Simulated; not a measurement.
# Ca4Si4Zn4, a composed functional: a self-consistent calculation at fixed positions

Program: an electronic-structure code (development build), plane waves with its own PAW datasets. The cell is a known structure type with other elements put in, at an estimated volume, with no exact symmetry. It was generated, and needn't be a real material.

## Input

Lengths are in Å, energies in eV and positions fractional. Keys for the starting density, mixing and convergence are left out.

```yaml
crystal:
  lattice:
    - [7.66388123, 0.03681876, -0.01043082]
    - [0.02182123, 4.43401971, 0.00620797]
    - [-0.01162372, 0.01167241, 8.44135485]
  atoms:
    - { symbol: Ca, position: [0.012562, 0.235731, 0.683272] }
    - { symbol: Ca, position: [0.48151, 0.766685, 0.175671] }
    - { symbol: Ca, position: [0.519137, 0.234426, 0.829984] }
    - { symbol: Ca, position: [0.989106, 0.750765, 0.318296] }
    - { symbol: Si, position: [0.270144, 0.251629, 0.389336] }
    - { symbol: Si, position: [0.224697, 0.762717, 0.880624] }
    - { symbol: Si, position: [0.764386, 0.245672, 0.119033] }
    - { symbol: Si, position: [0.747681, 0.743732, 0.612111] }
    - { symbol: Zn, position: [0.143811, 0.252383, 0.067232] }
    - { symbol: Zn, position: [0.355056, 0.749584, 0.553957] }
    - { symbol: Zn, position: [0.645531, 0.243556, 0.42929] }
    - { symbol: Zn, position: [0.863393, 0.764213, 0.945947] }
kpoints:
  mp_grid: { grid: [3, 4, 2], shift: [0.0, 0.0, 0.5] }
magnetization:
  spin_polarized: false
scf:
  occupations: { method: fermi_dirac }
  lower_state_search: "off"
hamiltonian:
  pseudopotentials: { kind: paw }
  xc: { exchange: { pbe: 0.77, slater: 0.23 }, correlation: pbe }
basis:
  ecutwfc: 420
```

## Result

- Free energy: -22893.9685 eV per cell, -1907.8307 eV per atom (its zero depends on the PAW datasets)
- Energy extrapolated to zero smearing: -22893.9097 eV per cell
- Valence electrons: 104
- k-points at the start of the run: 12
- Spin: not polarised

Electrons near each atom are the smooth valence density's integral over a sphere (radii in Å: Ca 1.40, Si 1.40, Zn 1.40). The spheres may overlap, only waves up to 11 Å⁻¹ are summed, and the values aren't ionic charges.

| Atom | Electrons |
|---|---|
| Ca 1 | 8.40 |
| Ca 2 | 8.39 |
| Ca 3 | 8.36 |
| Ca 4 | 8.40 |
| Si 5 | 3.05 |
| Si 6 | 3.03 |
| Si 7 | 3.06 |
| Si 8 | 3.01 |
| Zn 9 | 11.04 |
| Zn 10 | 11.02 |
| Zn 11 | 11.03 |
| Zn 12 | 11.05 |

Long-wave Fourier components of the smooth valence density, as the integral over the cell of the density times exp(-iG·r), in electrons:

| h k l | d, Å | Re | Im |
|---|---|---|---|
| 0 0 1 | 8.441 | 0.84 | -2.06 |
| 1 0 0 | 7.664 | 1.00 | -0.29 |
| 1 0 -1 | 5.682 | 11.4 | -0.39 |
| 1 0 1 | 5.666 | 11.2 | 1.13 |
| 0 1 0 | 4.434 | 3.43 | -0.01 |
| 0 0 2 | 4.221 | 11.8 | 0.64 |
| 0 1 1 | 3.930 | 5.55 | 0.26 |
| 0 1 -1 | 3.921 | -3.63 | -1.09 |
| 1 1 0 | 3.854 | 0.53 | 1.53 |
| 2 0 0 | 3.832 | 10.5 | 0.15 |
| 1 -1 0 | 3.822 | -1.40 | 0.23 |
| 1 0 -2 | 3.701 | 14.5 | 1.18 |
| 1 0 2 | 3.693 | -16.0 | -1.96 |
| 1 1 1 | 3.507 | -20.4 | 1.89 |

This state isn't known to be the ground state.
